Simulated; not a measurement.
# NaCd3HgAs3, PBE with spin-orbit coupling: a self-consistent calculation at fixed positions

Program: an electronic-structure code (development build), plane waves with its own PAW datasets. The cell is a crystal's, with a point defect. It was generated, and needn't be a real material.

## Input

Lengths are in Å, energies in eV and positions fractional. Keys for the starting density, mixing and convergence are left out.

```yaml
crystal:
  lattice:
    - [2.226439, 3.859049, -0.039228]
    - [-2.22843, 3.860198, -0.064276]
    - [0.063791, -2.723692, 11.137097]
  atoms:
    - { symbol: Na, position: [0.519085, 0.499753, 0.491178] }
    - { symbol: Cd, position: [0.001104, 0.066625, 0.287805] }
    - { symbol: Cd, position: [0.833961, 0.884885, 0.696438] }
    - { symbol: Hg, position: [0.241899, 0.375502, 0.906455] }
    - { symbol: Cd, position: [0.634378, 0.671906, 0.090826] }
    - { symbol: As, position: [0.215833, 0.194957, 0.700085] }
    - { symbol: As, position: [0.738786, 0.819298, 0.341656] }
    - { symbol: As, position: [0.006615, 0.996762, 0.978636] }
kpoints:
  mp_grid: { grid: [5, 5, 2], shift: [0.0, 0.5, 0.5] }
magnetization:
  noncollinear: true
  spin_orbit: true
scf:
  occupations: { method: fermi_dirac }
hamiltonian:
  pseudopotentials: { kind: paw_fr }
  xc: pbe
basis:
  ecutwfc: 420
```

## Result

- Free energy: -54679.5286 eV per cell, -6834.9411 eV per atom (its zero depends on the PAW datasets)
- Energy extrapolated to zero smearing: -54679.5217 eV per cell
- Valence electrons: 134
- k-points at the start of the run: 25
- Spin: spinor wavefunctions, with every site's spin moment under 0.01 μB

Electrons near each atom are the smooth valence density's integral over a sphere (radii in Å: Na 1.40, Cd 1.40, Hg 1.40, As 1.40). The spheres may overlap, only waves up to 11 Å⁻¹ are summed, and the values aren't ionic charges.

| Atom | Electrons |
|---|---|
| Na 1 | 8.24 |
| Cd 2 | 18.91 |
| Cd 3 | 18.87 |
| Hg 4 | 18.87 |
| Cd 5 | 18.72 |
| As 6 | 14.40 |
| As 7 | 14.29 |
| As 8 | 14.18 |

Long-wave Fourier components of the smooth valence density, as its integral over the cell times exp(-iG·r), in electrons:

| h k l | d, Å | Re | Im |
|---|---|---|---|
| 0 0 1 | 11.099 | 14.6 | 2.77 |
| 0 0 2 | 5.550 | -10.8 | 5.70 |
| 1 1 -1 | 3.845 | 21.8 | 11.5 |
| 1 0 0 | 3.830 | 19.7 | 10.6 |
| 0 1 0 | 3.823 | 21.1 | 6.95 |
| 0 1 -1 | 3.778 | -23.4 | 1.83 |
| 1 0 -1 | 3.761 | -18.0 | -14.2 |
| 1 1 0 | 3.737 | -7.04 | 1.07 |
| 0 0 3 | 3.700 | 41.8 | -2.68 |
| 1 1 -2 | 3.537 | 30.1 | -8.74 |
| 1 0 1 | 3.495 | 25.2 | -7.37 |
| 0 1 1 | 3.470 | 9.10 | -3.93 |
| 0 1 -2 | 3.373 | -42.0 | 3.14 |
| 1 0 -2 | 3.343 | -34.1 | -17.2 |

This state isn't known to be the ground state.
